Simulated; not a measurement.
# P2Co2Nb7, r2SCAN: a self-consistent calculation at fixed positions

Program: an electronic-structure code (development build), plane waves with its own PAW datasets. The cell is a crystal's, with a point defect. It was generated, and needn't be a real material.

## Input

Lengths are in Å, energies in eV and positions fractional. Keys for the starting density, mixing and convergence are left out.

```yaml
crystal:
  lattice:
    - [6.357791, 0.084536, 0.094941]
    - [0.084536, 5.937797, -0.103852]
    - [0.077529, -0.084806, 5.166301]
  atoms:
    - { symbol: P, position: [0.437112, 0.458223, 0.215339] }
    - { symbol: P, position: [0.486277, 0.490484, 0.70971] }
    - { symbol: Co, position: [0.031089, 0.997005, 0.334114] }
    - { symbol: Co, position: [0.04403, 0.021835, 0.71655] }
    - { symbol: Nb, position: [0.166174, 0.697784, 0.033534] }
    - { symbol: Nb, position: [0.885233, 0.380351, 0.897475] }
    - { symbol: Nb, position: [0.673346, 0.920667, 0.018408] }
    - { symbol: Nb, position: [0.193202, 0.365888, 0.521547] }
    - { symbol: Nb, position: [0.353947, 0.812212, 0.539785] }
    - { symbol: Nb, position: [0.819328, 0.687584, 0.537836] }
    - { symbol: Nb, position: [0.692162, 0.189767, 0.427237] }
kpoints:
  mp_grid: { grid: [3, 3, 4], shift: [0.5, 0.0, 0.5] }
magnetization:
  spin_polarized: false
scf:
  occupations: { method: gaussian, width: 0.0204 }
  lower_state_search: "off"
hamiltonian:
  pseudopotentials: { kind: paw }
  xc: r2scan
total_charge: -2
basis:
  ecutwfc: 500
```

## Result

- Free energy: -43692.6795 eV per cell, -3972.0618 eV per atom (its zero depends on the PAW datasets)
- Energy extrapolated to zero smearing: -43692.6782 eV per cell
- Valence electrons: 137
- k-points at the start of the run: 18
- Spin: not polarised

Electrons near each atom are the smooth valence density's integral over a sphere (radii in Å: P 1.39, Co 1.39, Nb 1.40). The spheres may overlap, only waves up to 11 Å⁻¹ are summed, and the values aren't ionic charges.

| Atom | Electrons |
|---|---|
| P 1 | 5.10 |
| P 2 | 5.40 |
| Co 3 | 17.61 |
| Co 4 | 17.62 |
| Nb 5 | 11.59 |
| Nb 6 | 11.57 |
| Nb 7 | 11.30 |
| Nb 8 | 11.93 |
| Nb 9 | 11.75 |
| Nb 10 | 11.54 |
| Nb 11 | 11.61 |

Long-wave Fourier components of the smooth valence density, as its integral over the cell times exp(-iG·r), in electrons:

| h k l | d, Å | Re | Im |
|---|---|---|---|
| 1 0 0 | 6.354 | 29.8 | -0.57 |
| 0 1 0 | 5.934 | 18.5 | 6.81 |
| 0 0 1 | 5.162 | -21.9 | 6.41 |
| 1 1 0 | 4.399 | 24.3 | -1.01 |
| 1 -1 0 | 4.277 | 8.92 | 7.03 |
| 1 0 1 | 4.068 | -1.67 | 13.0 |
| 0 1 -1 | 3.963 | -8.03 | 10.6 |
| 1 0 -1 | 3.948 | -3.77 | 0.70 |
| 0 1 1 | 3.830 | -6.47 | 0.71 |
| 1 -1 1 | 3.369 | -17.3 | 6.67 |
| 1 1 -1 | 3.356 | -19.8 | 9.12 |
| 1 1 1 | 3.341 | 8.36 | 0.92 |
| 1 -1 -1 | 3.222 | -16.7 | 2.75 |
| 2 0 0 | 3.177 | 2.12 | -11.9 |

This state isn't known to be the ground state.
